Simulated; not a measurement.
# Cs2Zr2Cu2Se6, a composed functional: a self-consistent calculation at fixed positions

Program: an electronic-structure code (development build), plane waves with its own PAW datasets. The cell is strained, with displaced atoms. It was generated, and needn't be a real material.

## Input

Lengths are in Å, energies in eV and positions fractional. Keys for the starting density, mixing and convergence are left out.

```yaml
crystal:
  lattice:
    - [3.951637, -0.010464, -0.018779]
    - [1.997053, -8.101666, 0.036186]
    - [0.049149, 0.058779, -10.42422]
  atoms:
    - { symbol: Cs, position: [0.733129, 0.499772, 0.749445] }
    - { symbol: Cs, position: [0.240349, 0.503362, 0.233497] }
    - { symbol: Zr, position: [0.002693, 0.976373, 0.980308] }
    - { symbol: Zr, position: [0.04033, 0.986952, 0.507703] }
    - { symbol: Cu, position: [0.459984, 0.078521, 0.743467] }
    - { symbol: Cu, position: [0.499594, 0.917469, 0.264075] }
    - { symbol: Se, position: [0.407192, 0.220539, 0.948637] }
    - { symbol: Se, position: [0.646235, 0.759111, 0.444166] }
    - { symbol: Se, position: [0.606397, 0.795341, 0.047364] }
    - { symbol: Se, position: [0.349424, 0.219016, 0.539211] }
    - { symbol: Se, position: [0.066002, 0.888712, 0.751357] }
    - { symbol: Se, position: [0.917973, 0.130367, 0.247994] }
kpoints:
  mp_grid: { grid: [5, 3, 2], shift: [0.5, 0.0, 0.0] }
magnetization:
  spin_polarized: false
scf:
  occupations: { method: fermi_dirac }
  lower_state_search: "off"
hamiltonian:
  pseudopotentials: { kind: paw }
  xc: { exchange: { b88: 0.8, slater: 0.2 }, correlation: pbesol }
basis:
  ecutwfc: 420
```

## Result

- Free energy: -65658.1980 eV per cell, -5471.5165 eV per atom (its zero depends on the PAW datasets)
- Energy extrapolated to zero smearing: -65658.1919 eV per cell
- Valence electrons: 176
- k-points at the start of the run: 16
- Spin: not polarised

Electrons near each atom are the smooth valence density's integral over a sphere (radii in Å: Cs 1.40, Zr 1.40, Cu 1.40, Se 1.40). The spheres may overlap, only waves up to 11 Å⁻¹ are summed, and the values aren't ionic charges.

| Atom | Electrons |
|---|---|
| Cs 1 | 6.69 |
| Cs 2 | 6.70 |
| Zr 3 | 10.05 |
| Zr 4 | 9.90 |
| Cu 5 | 18.62 |
| Cu 6 | 18.58 |
| Se 7 | 15.08 |
| Se 8 | 15.13 |
| Se 9 | 15.24 |
| Se 10 | 15.13 |
| Se 11 | 15.28 |
| Se 12 | 15.00 |

Long-wave Fourier components of the smooth valence density, as its integral over the cell times exp(-iG·r), in electrons:

| h k l | d, Å | Re | Im |
|---|---|---|---|
| 0 0 1 | 10.423 | -1.40 | 0.77 |
| 0 1 0 | 8.096 | 70.6 | 1.48 |
| 0 1 -1 | 6.429 | -13.9 | -3.02 |
| 0 1 1 | 6.359 | 14.6 | 3.22 |
| 0 0 2 | 5.212 | -10.4 | 4.61 |
| 0 1 -2 | 4.405 | -11.4 | -0.80 |
| 0 1 2 | 4.360 | -16.3 | 3.69 |
| 0 2 0 | 4.048 | -4.51 | 2.45 |
| 1 1 0 | 3.844 | -31.1 | -4.73 |
| 1 0 0 | 3.834 | -29.9 | -4.24 |
| 0 2 -1 | 3.788 | -5.84 | -0.10 |
| 0 2 1 | 3.759 | 7.54 | 11.3 |
| 1 1 1 | 3.614 | -14.1 | 7.39 |
| 1 0 1 | 3.612 | 14.3 | 4.66 |

This state isn't known to be the ground state.
